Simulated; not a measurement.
# La3Mg3Tl3, PBE: a self-consistent calculation at fixed positions

Program: an electronic-structure code (development build), plane waves with its own PAW datasets. The cell is strained, with displaced atoms. It was generated, and needn't be a real material.

## Input

Lengths are in Å, energies in eV and positions fractional. Keys for the starting density, mixing and convergence are left out.

```yaml
crystal:
  lattice:
    - [7.9978, 0.086031, 0.004369]
    - [-3.924395, 6.771189, 0.10263]
    - [0.002672, 0.074021, 4.719482]
  atoms:
    - { symbol: La, position: [0.445152, 0.973469, 0.975391] }
    - { symbol: La, position: [0.54465, 0.518696, 0.017767] }
    - { symbol: La, position: [0.004833, 0.41149, 0.065555] }
    - { symbol: Mg, position: [0.761198, 0.977985, 0.547032] }
    - { symbol: Mg, position: [0.269884, 0.269804, 0.502362] }
    - { symbol: Mg, position: [0.022928, 0.748398, 0.598883] }
    - { symbol: Tl, position: [0.984377, 0.950628, 0.063455] }
    - { symbol: Tl, position: [0.739766, 0.375543, 0.486055] }
    - { symbol: Tl, position: [0.310438, 0.660471, 0.593126] }
kpoints:
  mp_grid: { grid: [3, 3, 4], shift: [0.5, 0.5, 0.0] }
magnetization:
  spin_polarized: false
scf:
  occupations: { method: fermi_dirac }
  lower_state_search: "off"
hamiltonian:
  pseudopotentials: { kind: paw }
  xc: pbe
basis:
  ecutwfc: 420
```

## Result

- Free energy: -58855.3373 eV per cell, -6539.4819 eV per atom (its zero depends on the PAW datasets)
- Energy extrapolated to zero smearing: -58855.2764 eV per cell
- Valence electrons: 102
- k-points at the start of the run: 19
- Spin: not polarised

Electrons near each atom are the smooth valence density's integral over a sphere (radii in Å: La 1.40, Mg 1.40, Tl 1.40). The spheres may overlap, only waves up to 11 Å⁻¹ are summed, and the values aren't ionic charges.

| Atom | Electrons |
|---|---|
| La 1 | 8.22 |
| La 2 | 8.21 |
| La 3 | 8.27 |
| Mg 4 | 8.86 |
| Mg 5 | 8.89 |
| Mg 6 | 9.02 |
| Tl 7 | 11.37 |
| Tl 8 | 11.52 |
| Tl 9 | 11.58 |

Long-wave Fourier components of the smooth valence density, as its integral over the cell times exp(-iG·r), in electrons:

| h k l | d, Å | Re | Im |
|---|---|---|---|
| 1 0 0 | 6.962 | 6.98 | -0.17 |
| 1 -1 0 | 6.832 | -0.77 | 0.02 |
| 0 1 0 | 6.811 | -3.07 | 4.24 |
| 0 0 1 | 4.718 | -12.1 | 5.75 |
| 2 -1 0 | 3.998 | 8.74 | -8.71 |
| 1 1 0 | 3.986 | 11.8 | 8.89 |
| 0 1 1 | 3.936 | -2.92 | 2.11 |
| 1 0 1 | 3.936 | 4.52 | -3.50 |
| 1 -2 0 | 3.912 | 10.1 | 8.34 |
| 1 -1 -1 | 3.910 | 6.82 | 4.31 |
| 1 0 -1 | 3.876 | -4.54 | 2.57 |
| 1 -1 1 | 3.855 | 3.49 | -6.44 |
| 0 1 -1 | 3.823 | 16.4 | 1.25 |
| 2 0 0 | 3.481 | -0.50 | 7.10 |

This state isn't known to be the ground state.
